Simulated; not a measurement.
# Zn6Sn2, PBE: a self-consistent calculation at fixed positions

Program: an electronic-structure code (development build), plane waves with its own PAW datasets. The cell is a known structure type with other elements put in, then strained and with its atoms displaced. It was generated, and needn't be a real material.

## Input

Lengths are in Å, energies in eV and positions fractional. Keys for the starting density, mixing and convergence are left out.

```yaml
crystal:
  lattice:
    - [3.403559, 2.218462, 3.281938]
    - [-3.671323, 2.195748, 3.577651]
    - [-0.153553, -4.266622, 3.340085]
  atoms:
    - { symbol: Zn, position: [0.818082, 0.225856, 0.784967] }
    - { symbol: Zn, position: [0.815189, 0.783033, 0.24254] }
    - { symbol: Zn, position: [0.259656, 0.80556, 0.783444] }
    - { symbol: Zn, position: [0.224315, 0.735277, 0.191402] }
    - { symbol: Zn, position: [0.755651, 0.215164, 0.22957] }
    - { symbol: Zn, position: [0.21554, 0.230212, 0.777708] }
    - { symbol: Sn, position: [0.214951, 0.27346, 0.250976] }
    - { symbol: Sn, position: [0.73254, 0.728523, 0.742149] }
kpoints:
  mp_grid: { grid: [4, 4, 4], shift: [0.5, 0.0, 0.5] }
magnetization:
  spin_polarized: false
scf:
  occupations: { method: gaussian, width: 0.1561 }
  lower_state_search: "off"
hamiltonian:
  pseudopotentials: { kind: paw }
  xc: pbe
basis:
  ecutwfc: 420
```

## Result

- Free energy: -31958.2762 eV per cell, -3994.7845 eV per atom (its zero depends on the PAW datasets)
- Energy extrapolated to zero smearing: -31958.2556 eV per cell
- Valence electrons: 100
- k-points at the start of the run: 32
- Spin: not polarised

Electrons near each atom are the smooth valence density's integral over a sphere (radii in Å: Zn 1.40, Sn 1.40). The spheres may overlap, only waves up to 11 Å⁻¹ are summed, and the values aren't ionic charges.

| Atom | Electrons |
|---|---|
| Zn 1 | 11.49 |
| Zn 2 | 11.45 |
| Zn 3 | 11.47 |
| Zn 4 | 11.56 |
| Zn 5 | 11.35 |
| Zn 6 | 11.55 |
| Sn 7 | 12.37 |
| Sn 8 | 12.30 |

Long-wave Fourier components of the smooth valence density, as its integral over the cell times exp(-iG·r), in electrons:

| h k l | d, Å | Re | Im |
|---|---|---|---|
| 0 1 0 | 5.493 | 6.79 | -0.43 |
| 0 0 1 | 5.390 | 11.4 | 0.13 |
| 1 0 0 | 5.169 | 13.4 | -1.21 |
| 0 1 1 | 4.056 | 0.33 | 3.14 |
| 1 1 0 | 4.055 | 0.17 | -3.12 |
| 1 0 1 | 3.769 | 2.02 | -7.28 |
| 1 0 -1 | 3.694 | 1.68 | -0.42 |
| 0 1 -1 | 3.668 | 1.83 | -2.19 |
| 1 -1 0 | 3.528 | 1.57 | 6.19 |
| 1 1 1 | 3.390 | 25.9 | -1.56 |
| 1 1 -1 | 3.109 | -12.2 | 0.68 |
| 1 -1 -1 | 3.023 | -6.03 | -1.09 |
| 1 -1 1 | 2.886 | -5.81 | 2.25 |
| 0 2 0 | 2.746 | -58.2 | -0.68 |

This state isn't known to be the ground state.
